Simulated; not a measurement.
# Ni4P4O12, PBE +U: a self-consistent calculation at fixed positions

Program: an electronic-structure code (development build), plane waves with its own PAW datasets. The cell is a known structure type with other elements put in, at an estimated volume. It was generated, and needn't be a real material.

## Input

Lengths are in Å, energies in eV and positions fractional. Keys for the starting density, mixing and convergence are left out.

```yaml
crystal:
  lattice:
    - [2.38250655, 4.12662447, 0.0]
    - [-4.76501509, 5.50216298, 5.14816501]
    - [2.38250655, 1.37553851, 5.14816501]
  atoms:
    - { symbol: Ni, position: [0.0, 0.0, 0.0] }
    - { symbol: Ni, position: [0.5, 0.5, 0.5] }
    - { symbol: Ni, position: [0.25, 0.25, 0.25] }
    - { symbol: Ni, position: [0.75, 0.75, 0.75] }
    - { symbol: P, position: [0.125, 0.625, 0.125] }
    - { symbol: P, position: [0.625, 0.125, 0.625] }
    - { symbol: P, position: [0.375, 0.875, 0.375] }
    - { symbol: P, position: [0.875, 0.375, 0.875] }
    - { symbol: O, position: [0.2645, 0.4855, 0.2645] }
    - { symbol: O, position: [0.7645, 0.9855, 0.7645] }
    - { symbol: O, position: [0.2645, 0.7645, 0.9855] }
    - { symbol: O, position: [0.7645, 0.2645, 0.4855] }
    - { symbol: O, position: [0.346, 0.125, 0.625] }
    - { symbol: O, position: [0.846, 0.625, 0.125] }
    - { symbol: O, position: [0.2355, 0.0145, 0.2355] }
    - { symbol: O, position: [0.7355, 0.5145, 0.7355] }
    - { symbol: O, position: [0.2355, 0.7355, 0.5145] }
    - { symbol: O, position: [0.7355, 0.2355, 0.0145] }
    - { symbol: O, position: [0.154, 0.375, 0.875] }
    - { symbol: O, position: [0.654, 0.875, 0.375] }
kpoints:
  mp_grid: { grid: [4, 3, 4], shift: [0.5, 0.0, 0.0] }
magnetization:
  spin_polarized: true
scf:
  occupations: { method: cold, width: 0.1072 }
hamiltonian:
  pseudopotentials: { kind: paw }
  xc: pbe
  hubbard:
    projectors: all-electron-ortho-atomic
    sites: [{ species: Ni, l: d, u_eff: 4.78 }]
basis:
  ecutwfc: 420
```

## Result

- Free energy: -33164.9298 eV per cell, -1658.2465 eV per atom (its zero depends on the PAW datasets)
- Energy extrapolated to zero smearing: -33164.9298 eV per cell
- Valence electrons: 164
- k-points at the start of the run: 24
- Spin: collinear
- Total spin moment of the cell: about 4.0 μB

Electrons near each atom are the smooth valence density's integral over a sphere (radii in Å: Ni 1.38, P 1.39, O 0.95). The spheres may overlap, only waves up to 11 Å⁻¹ are summed, and the values aren't ionic charges. The spin moments are the program's own, from other spheres that don't overlap.

| Atom | Electrons | Spin moment, μB |
|---|---|---|
| Ni 1 | 17.52 | 0.93 |
| Ni 2 | 17.52 | 0.93 |
| Ni 3 | 17.52 | 0.93 |
| Ni 4 | 17.52 | 0.93 |
| P 5 | 12.01 | 0.00 |
| P 6 | 12.01 | 0.00 |
| P 7 | 12.01 | 0.00 |
| P 8 | 12.01 | 0.00 |
| O 9 | 6.14 | 0.01 |
| O 10 | 6.14 | 0.01 |
| O 11 | 6.14 | 0.01 |
| O 12 | 6.14 | 0.01 |
| O 13 | 6.14 | 0.01 |
| O 14 | 6.14 | 0.01 |
| O 15 | 6.14 | 0.01 |
| O 16 | 6.14 | 0.01 |
| O 17 | 6.14 | 0.01 |
| O 18 | 6.14 | 0.01 |
| O 19 | 6.14 | 0.01 |
| O 20 | 6.14 | 0.01 |

Long-wave Fourier components of the smooth valence density, as its integral over the cell times exp(-iG·r), in electrons:

| h k l | d, Å | Re | Im |
|---|---|---|---|
| 1 0 1 | 3.987 | 0.07 | 0.00 |
| 1 1 0 | 3.987 | -0.07 | 0.00 |
| 0 1 -1 | 3.640 | 37.5 | 0.00 |
| 1 2 1 | 3.640 | 37.6 | 0.00 |
| 1 -1 0 | 3.640 | 37.6 | 0.00 |
| 1 0 -1 | 2.819 | 70.1 | 0.00 |
| 1 1 2 | 2.819 | 70.1 | 0.00 |
| 0 3 1 | 2.819 | 70.0 | 0.00 |
| 0 2 2 | 2.574 | -3.11 | 0.00 |
| 1 3 2 | 2.473 | 0.22 | 0.00 |
| 1 -2 -1 | 2.473 | -0.22 | 0.00 |
| 2 1 1 | 2.382 | 32.1 | 0.00 |
| 1 3 0 | 2.382 | 31.8 | 0.00 |
| 1 -2 1 | 2.382 | 31.8 | 0.00 |

This state isn't known to be the ground state.
